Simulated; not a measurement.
# NaSc5Sn4, BLYP: a self-consistent calculation at fixed positions

Program: an electronic-structure code (development build), plane waves with its own PAW datasets. The cell is a known structure type with other elements put in, at an estimated volume. It was generated, and needn't be a real material.

## Input

Lengths are in Å, energies in eV and positions fractional. Keys for the starting density, mixing and convergence are left out.

```yaml
crystal:
  lattice:
    - [5.086017, 0.0, 0.0]
    - [-2.543009, 4.40462, 0.0]
    - [-2.543009, 1.468207, 11.417439]
  atoms:
    - { symbol: Na, position: [0.499, 0.501, 0.497] }
    - { symbol: Sc, position: [0.591, 0.409, 0.773] }
    - { symbol: Sc, position: [0.939, 0.061, 0.817] }
    - { symbol: Sn, position: [0.7673, 0.2327, 0.3019] }
    - { symbol: Sn, position: [0.6785, 0.3215, 0.0355] }
    - { symbol: Sc, position: [0.855, 0.145, 0.565] }
    - { symbol: Sn, position: [0.2213, 0.7787, 0.6639] }
    - { symbol: Sc, position: [0.06, 0.94, 0.18] }
    - { symbol: Sn, position: [0.3137, 0.6863, 0.9411] }
    - { symbol: Sc, position: [0.138, 0.862, 0.414] }
kpoints:
  mp_grid: { grid: [4, 4, 2], shift: [0.5, 0.5, 0.5] }
magnetization:
  spin_polarized: false
scf:
  occupations: { method: fermi_dirac }
  lower_state_search: "off"
hamiltonian:
  pseudopotentials: { kind: paw }
  xc: blyp
basis:
  ecutwfc: 420
```

## Result

- Free energy: -36360.6500 eV per cell, -3636.0650 eV per atom (its zero depends on the PAW datasets)
- Energy extrapolated to zero smearing: -36360.4375 eV per cell
- Valence electrons: 120
- k-points at the start of the run: 10
- Spin: not polarised

Electrons near each atom are the smooth valence density's integral over a sphere (radii in Å: Na 1.40, Sc 1.40, Sn 1.40). The spheres may overlap, only waves up to 11 Å⁻¹ are summed, and the values aren't ionic charges.

| Atom | Electrons |
|---|---|
| Na 1 | 8.45 |
| Sc 2 | 9.58 |
| Sc 3 | 9.59 |
| Sn 4 | 12.33 |
| Sn 5 | 12.28 |
| Sc 6 | 9.57 |
| Sn 7 | 12.38 |
| Sc 8 | 9.44 |
| Sn 9 | 12.26 |
| Sc 10 | 9.62 |

Long-wave Fourier components of the smooth valence density, as its integral over the cell times exp(-iG·r), in electrons:

| h k l | d, Å | Re | Im |
|---|---|---|---|
| 0 0 1 | 11.417 | -2.77 | 9.75 |
| 0 0 2 | 5.709 | 2.23 | 3.74 |
| 0 1 0 | 4.369 | 5.39 | -4.56 |
| 1 0 0 | 4.369 | 5.39 | 4.56 |
| 1 -1 -1 | 4.369 | 5.39 | -4.56 |
| 0 1 1 | 4.266 | -14.7 | -9.39 |
| 1 0 -1 | 4.266 | -14.7 | 9.39 |
| 1 -1 0 | 4.266 | -14.7 | -9.38 |
| 0 1 -1 | 3.917 | 2.93 | 4.64 |
| 1 -1 -2 | 3.917 | 2.93 | 4.65 |
| 1 0 1 | 3.917 | 2.93 | -4.64 |
| 0 0 3 | 3.806 | 3.11 | 0.59 |
| 0 1 2 | 3.705 | -12.4 | 1.68 |
| 1 -1 1 | 3.705 | -12.4 | 1.67 |

This state isn't known to be the ground state.
